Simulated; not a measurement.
# Gd, r2SCAN: a self-consistent calculation at fixed positions

Program: an electronic-structure code (development build), plane waves with its own PAW datasets. The cell is a known structure type with other elements put in, at an estimated volume. It was generated, and needn't be a real material.

## Input

Lengths are in Å, energies in eV and positions fractional. Keys for the starting density, mixing and convergence are left out.

```yaml
crystal:
  lattice:
    - [0.0, 2.386873, 2.386873]
    - [2.386873, 0.0, 2.386873]
    - [2.386873, 2.386873, 0.0]
  atoms:
    - { symbol: Gd, position: [0.0, 0.0, 0.0] }
kpoints:
  mp_grid: { grid: [6, 6, 6], shift: [0.0, 0.0, 0.0] }
magnetization:
  spin_polarized: false
scf:
  occupations: { method: fermi_dirac, width: 0.0116 }
  lower_state_search: standard
hamiltonian:
  pseudopotentials: { kind: paw }
  xc: r2scan
basis:
  ecutwfc: 500
```

## Result

- Free energy: -9337.9981 eV per cell, -9337.9981 eV per atom (its zero depends on the PAW datasets)
- Energy extrapolated to zero smearing: -9337.9976 eV per cell
- Valence electrons: 18
- k-points at the start of the run: 112 (the crystal's symmetry wasn't imposed)
- Spin: not polarised

Electrons near each atom are the smooth valence density's integral over a sphere (radii in Å: Gd 1.40). The spheres may overlap, only waves up to 11 Å⁻¹ are summed, and the values aren't ionic charges.

| Atom | Electrons |
|---|---|
| Gd 1 | 16.01 |

Long-wave Fourier components of the smooth valence density, as its integral over the cell times exp(-iG·r), in electrons:

| h k l | d, Å | Re | Im |
|---|---|---|---|
| 0 0 1 | 2.756 | 9.72 | 0.00 |
| 0 1 0 | 2.756 | 9.72 | 0.00 |
| 1 0 0 | 2.756 | 9.72 | 0.00 |
| 1 1 1 | 2.756 | 9.72 | 0.00 |
| 0 1 1 | 2.387 | 8.41 | 0.00 |
| 1 0 1 | 2.387 | 8.41 | 0.00 |
| 1 1 0 | 2.387 | 8.41 | 0.00 |
| 0 1 -1 | 1.688 | 4.90 | 0.00 |
| 1 0 -1 | 1.688 | 4.90 | 0.00 |
| 1 1 2 | 1.688 | 4.90 | 0.00 |
| 1 2 1 | 1.688 | 4.90 | 0.00 |
| 1 -1 0 | 1.688 | 4.90 | 0.00 |
| 2 1 1 | 1.688 | 4.90 | 0.00 |
| 0 1 2 | 1.439 | 3.25 | 0.00 |

This state isn't known to be the ground state.
